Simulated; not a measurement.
# Ir2Ge2Nd, r2SCAN: a self-consistent calculation at fixed positions

Program: an electronic-structure code (development build), plane waves with its own PAW datasets. The cell is a known structure type with other elements put in, then strained and with its atoms displaced. It was generated, and needn't be a real material.

## Input

Lengths are in Å, energies in eV and positions fractional. Keys for the starting density, mixing and convergence are left out.

```yaml
crystal:
  lattice:
    - [-0.147792, 4.296543, 0.054358]
    - [4.408324, -0.147792, 0.111565]
    - [2.000543, 2.01117, -4.866015]
  atoms:
    - { symbol: Ir, position: [0.777079, 0.253786, 0.466483] }
    - { symbol: Ir, position: [0.276537, 0.700763, 0.512284] }
    - { symbol: Ge, position: [0.371094, 0.333906, 0.219888] }
    - { symbol: Ge, position: [0.694598, 0.598, 0.724178] }
    - { symbol: Nd, position: [0.01642, 0.020228, 0.996023] }
kpoints:
  mp_grid: { grid: [5, 5, 4], shift: [0.5, 0.5, 0.5] }
magnetization:
  spin_polarized: false
scf:
  occupations: { method: gaussian, width: 0.024 }
  lower_state_search: standard
hamiltonian:
  pseudopotentials: { kind: paw }
  xc: r2scan
basis:
  ecutwfc: 500
```

## Result

- Free energy: -39848.6592 eV per cell, -7969.7318 eV per atom (its zero depends on the PAW datasets)
- Energy extrapolated to zero smearing: -39848.6566 eV per cell
- Valence electrons: 76
- k-points at the start of the run: 50
- Spin: not polarised

Electrons near each atom are the smooth valence density's integral over a sphere (radii in Å: Ir 1.40, Ge 1.40, Nd 1.40). The spheres may overlap, only waves up to 11 Å⁻¹ are summed, and the values aren't ionic charges.

| Atom | Electrons |
|---|---|
| Ir 1 | 16.10 |
| Ir 2 | 16.09 |
| Ge 3 | 13.38 |
| Ge 4 | 13.58 |
| Nd 5 | 11.53 |

Long-wave Fourier components of the smooth valence density, as its integral over the cell times exp(-iG·r), in electrons:

| h k l | d, Å | Re | Im |
|---|---|---|---|
| 0 0 1 | 4.943 | -16.8 | -1.52 |
| 0 1 0 | 4.098 | -10.1 | -5.00 |
| 1 0 0 | 3.975 | -2.67 | 1.46 |
| 0 1 1 | 3.940 | -6.12 | -7.09 |
| 1 0 1 | 3.894 | -6.80 | -0.46 |
| 1 -1 0 | 3.181 | 5.05 | -1.44 |
| 1 1 1 | 2.969 | 4.55 | 1.24 |
| 0 1 -1 | 2.706 | 24.3 | 0.03 |
| 1 -1 1 | 2.696 | 25.6 | -4.69 |
| 1 -1 -1 | 2.654 | 19.2 | -4.68 |
| 1 0 -1 | 2.649 | 16.9 | -5.75 |
| 1 1 0 | 2.609 | 17.2 | -1.72 |
| 1 0 2 | 2.578 | 9.20 | 1.16 |
| 0 1 2 | 2.572 | 16.8 | 6.28 |

This state isn't known to be the ground state.
